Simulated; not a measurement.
# NiAs, a composed functional: a self-consistent calculation at fixed positions

Program: an electronic-structure code (development build), plane waves with its own PAW datasets. The cell is a known structure type with other elements put in, at an estimated volume. It was generated, and needn't be a real material.

## Input

Lengths are in Å, energies in eV and positions fractional. Keys for the starting density, mixing and convergence are left out.

```yaml
crystal:
  lattice:
    - [3.131094, 0.0, 0.0]
    - [0.0, 3.131094, 0.0]
    - [0.0, 0.0, 3.131094]
  atoms:
    - { symbol: Ni, position: [0.0, 0.0, 0.0] }
    - { symbol: As, position: [0.5, 0.5, 0.5] }
kpoints:
  mp_grid: { grid: [4, 4, 4], shift: [0, 0, 0] }
magnetization:
  spin_polarized: false
scf:
  occupations: { method: fermi_dirac }
hamiltonian:
  pseudopotentials: { kind: paw }
  xc:
    exchange: pbe
    correlation: pbe
    exx: { coeff: 0.214, omega: 0.205 }
basis:
  ecutwfc: 420
```

## Result

The hybrid ran on the mesh above. Its free energy and density were then corrected to a 6×6×6 mesh, by adding the change that a PBE run showed between the two meshes.

- Free energy: -10694.7847 eV per cell, -5347.3924 eV per atom (its zero depends on the PAW datasets)
- Valence electrons: 33
- k-points at the start of the run: 10
- Spin: not polarised

Electrons near each atom are the smooth valence density's integral over a sphere (radii in Å: Ni 1.38, As 1.40). The spheres may overlap, only waves up to 11 Å⁻¹ are summed, and the values aren't ionic charges.

| Atom | Electrons |
|---|---|
| Ni 1 | 17.59 |
| As 2 | 13.92 |

Long-wave Fourier components of the smooth valence density, as the integral over the cell of the density times exp(-iG·r), in electrons:

| h k l | d, Å | Re | Im |
|---|---|---|---|
| 0 0 1 | 3.131 | 3.68 | 0.00 |
| 0 1 0 | 3.131 | 3.68 | 0.00 |
| 1 0 0 | 3.131 | 3.68 | 0.00 |
| 0 1 1 | 2.214 | 19.3 | 0.00 |
| 0 1 -1 | 2.214 | 19.3 | 0.00 |
| 1 0 1 | 2.214 | 19.3 | 0.00 |
| 1 0 -1 | 2.214 | 19.3 | 0.00 |
| 1 1 0 | 2.214 | 19.3 | 0.00 |
| 1 -1 0 | 2.214 | 19.3 | 0.00 |
| 1 1 1 | 1.808 | 3.24 | 0.00 |
| 1 1 -1 | 1.808 | 3.24 | 0.00 |
| 1 -1 1 | 1.808 | 3.24 | 0.00 |
| 1 -1 -1 | 1.808 | 3.24 | 0.00 |
| 0 0 2 | 1.565 | 13.7 | 0.00 |

This state isn't known to be the ground state. Spin polarisation was switched off, and a magnetic state may lie much lower.
